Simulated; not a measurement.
# Tl2Ga2S4, PBE: a self-consistent calculation at fixed positions

Program: an electronic-structure code (development build), plane waves with its own PAW datasets. The cell is a known structure type with other elements put in, at an estimated volume. It was generated, and needn't be a real material.

## Input

Lengths are in Å, energies in eV and positions fractional. Keys for the starting density, mixing and convergence are left out.

```yaml
crystal:
  lattice:
    - [0.0, 0.0, 6.299064]
    - [3.952498, -3.952498, 3.149532]
    - [3.952498, 3.952498, -3.149532]
  atoms:
    - { symbol: Tl, position: [0.25, 0.0, 0.0] }
    - { symbol: Tl, position: [0.75, 0.0, 0.0] }
    - { symbol: Ga, position: [0.75, 0.5, 0.5] }
    - { symbol: Ga, position: [0.25, 0.5, 0.5] }
    - { symbol: S, position: [0.657, 0.5, 0.814] }
    - { symbol: S, position: [0.157, 0.186, 0.5] }
    - { symbol: S, position: [0.343, 0.5, 0.186] }
    - { symbol: S, position: [0.843, 0.814, 0.5] }
kpoints:
  mp_grid: { grid: [4, 3, 3], shift: [0.5, 0.0, 0.0] }
magnetization:
  spin_polarized: false
scf:
  occupations: { method: gaussian, width: 0.2131 }
  lower_state_search: "off"
hamiltonian:
  pseudopotentials: { kind: paw }
  xc: pbe
basis:
  ecutwfc: 420
```

## Result

- Free energy: -34067.3817 eV per cell, -4258.4227 eV per atom (its zero depends on the PAW datasets)
- Energy extrapolated to zero smearing: -34067.3817 eV per cell
- Valence electrons: 76
- k-points at the start of the run: 12
- Spin: not polarised

Electrons near each atom are the smooth valence density's integral over a sphere (radii in Å: Tl 1.40, Ga 1.40, S 1.32). The spheres may overlap, only waves up to 11 Å⁻¹ are summed, and the values aren't ionic charges.

| Atom | Electrons |
|---|---|
| Tl 1 | 11.13 |
| Tl 2 | 11.13 |
| Ga 3 | 12.15 |
| Ga 4 | 12.15 |
| S 5 | 5.29 |
| S 6 | 5.29 |
| S 7 | 5.29 |
| S 8 | 5.29 |

Long-wave Fourier components of the smooth valence density, as the integral over the cell of the density times exp(-iG·r), in electrons:

| h k l | d, Å | Re | Im |
|---|---|---|---|
| 0 1 0 | 5.590 | -7.55 | 0.00 |
| 0 0 1 | 5.590 | -7.55 | 0.00 |
| 0 1 1 | 3.953 | 32.0 | 0.00 |
| 0 1 -1 | 3.953 | 32.0 | 0.00 |
| 2 1 -1 | 3.150 | -21.3 | 0.00 |
| 1 1 1 | 3.083 | 8.49 | 0.00 |
| 1 -1 0 | 3.083 | 8.49 | 0.00 |
| 1 -1 -1 | 3.083 | -8.49 | 0.00 |
| 1 0 1 | 3.083 | -8.49 | 0.00 |
| 1 0 -2 | 3.083 | 8.49 | 0.00 |
| 1 2 0 | 3.083 | -8.49 | 0.00 |
| 1 2 -1 | 3.083 | 8.49 | 0.00 |
| 1 1 -2 | 3.083 | -8.49 | 0.00 |
| 0 2 0 | 2.795 | 31.3 | 0.00 |

This state isn't known to be the ground state.
